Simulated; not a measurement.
# P12W6, r2SCAN: a self-consistent calculation at fixed positions

Program: an electronic-structure code (development build), plane waves with its own PAW datasets. The cell is a slab in vacuum. It was generated, and needn't be a real material.

## Input

Lengths are in Å, energies in eV and positions fractional. Keys for the starting density, mixing and convergence are left out.

```yaml
crystal:
  lattice:
    - [4.941224, 0.0, 0.0]
    - [0.008327, 3.18873, 0.0]
    - [0.0, 0.0, 28.707051]
  atoms:
    - { symbol: P, position: [0.830223, 0.670242, 0.089855] }
    - { symbol: P, position: [0.863073, 0.197324, 0.275495] }
    - { symbol: P, position: [0.923643, 0.783681, 0.475699] }
    - { symbol: P, position: [0.369852, 0.626634, 0.039248] }
    - { symbol: P, position: [0.367227, 0.247452, 0.231013] }
    - { symbol: P, position: [0.408073, 0.659662, 0.424383] }
    - { symbol: P, position: [0.244299, 0.627487, 0.137266] }
    - { symbol: P, position: [0.141418, 0.155027, 0.335288] }
    - { symbol: P, position: [0.175222, 0.661097, 0.529753] }
    - { symbol: P, position: [0.700829, 0.106878, 0.179505] }
    - { symbol: P, position: [0.696619, 0.629312, 0.356361] }
    - { symbol: P, position: [0.708393, 0.223712, 0.555017] }
    - { symbol: W, position: [0.992851, 0.212696, 0.017856] }
    - { symbol: W, position: [0.921593, 0.593044, 0.209299] }
    - { symbol: W, position: [0.011199, 0.183461, 0.413152] }
    - { symbol: W, position: [0.495137, 0.18972, 0.096868] }
    - { symbol: W, position: [0.518317, 0.722975, 0.287969] }
    - { symbol: W, position: [0.483685, 0.159459, 0.474904] }
kpoints:
  mp_grid: { grid: [4, 6, 1], shift: [0.0, 0.0, 0.0] }
magnetization:
  spin_polarized: false
scf:
  occupations: { method: fermi_dirac }
  lower_state_search: "off"
hamiltonian:
  pseudopotentials: { kind: paw }
  xc: r2scan
basis:
  ecutwfc: 500
```

## Result

- Free energy: -71484.6554 eV per cell, -3971.3697 eV per atom (its zero depends on the PAW datasets)
- Energy extrapolated to zero smearing: -71484.5096 eV per cell
- Valence electrons: 144
- k-points at the start of the run: 14
- Spin: not polarised

Electrons near each atom are the smooth valence density's integral over a sphere (radii in Å: P 1.39, W 1.40). The spheres may overlap, only waves up to 11 Å⁻¹ are summed, and the values aren't ionic charges.

| Atom | Electrons |
|---|---|
| P 1 | 5.04 |
| P 2 | 5.43 |
| P 3 | 5.34 |
| P 4 | 5.03 |
| P 5 | 5.04 |
| P 6 | 5.55 |
| P 7 | 5.01 |
| P 8 | 4.82 |
| P 9 | 4.68 |
| P 10 | 5.78 |
| P 11 | 4.93 |
| P 12 | 4.09 |
| W 13 | 12.16 |
| W 14 | 13.27 |
| W 15 | 12.78 |
| W 16 | 13.27 |
| W 17 | 13.09 |
| W 18 | 12.96 |

Long-wave Fourier components of the smooth valence density, as its integral over the cell times exp(-iG·r), in electrons:

| h k l | d, Å | Re | Im |
|---|---|---|---|
| 0 0 1 | 28.707 | -10.4 | -76.2 |
| 0 0 2 | 14.354 | 18.5 | -5.20 |
| 0 0 3 | 9.569 | -9.38 | -19.5 |
| 0 0 4 | 7.177 | 19.8 | -3.38 |
| 0 0 5 | 5.741 | -2.92 | -23.9 |
| 1 0 0 | 4.941 | -1.15 | 5.59 |
| 1 0 1 | 4.870 | 10.7 | 3.64 |
| 1 0 -1 | 4.870 | -1.19 | -1.91 |
| 0 0 6 | 4.785 | -6.06 | 0.14 |
| 1 0 2 | 4.672 | 6.39 | -3.34 |
| 1 0 -2 | 4.672 | -0.01 | -13.4 |
| 1 0 3 | 4.390 | -0.17 | -0.55 |
| 1 0 -3 | 4.390 | 15.6 | -2.63 |
| 0 0 7 | 4.101 | 4.90 | -3.55 |

This state isn't known to be the ground state.
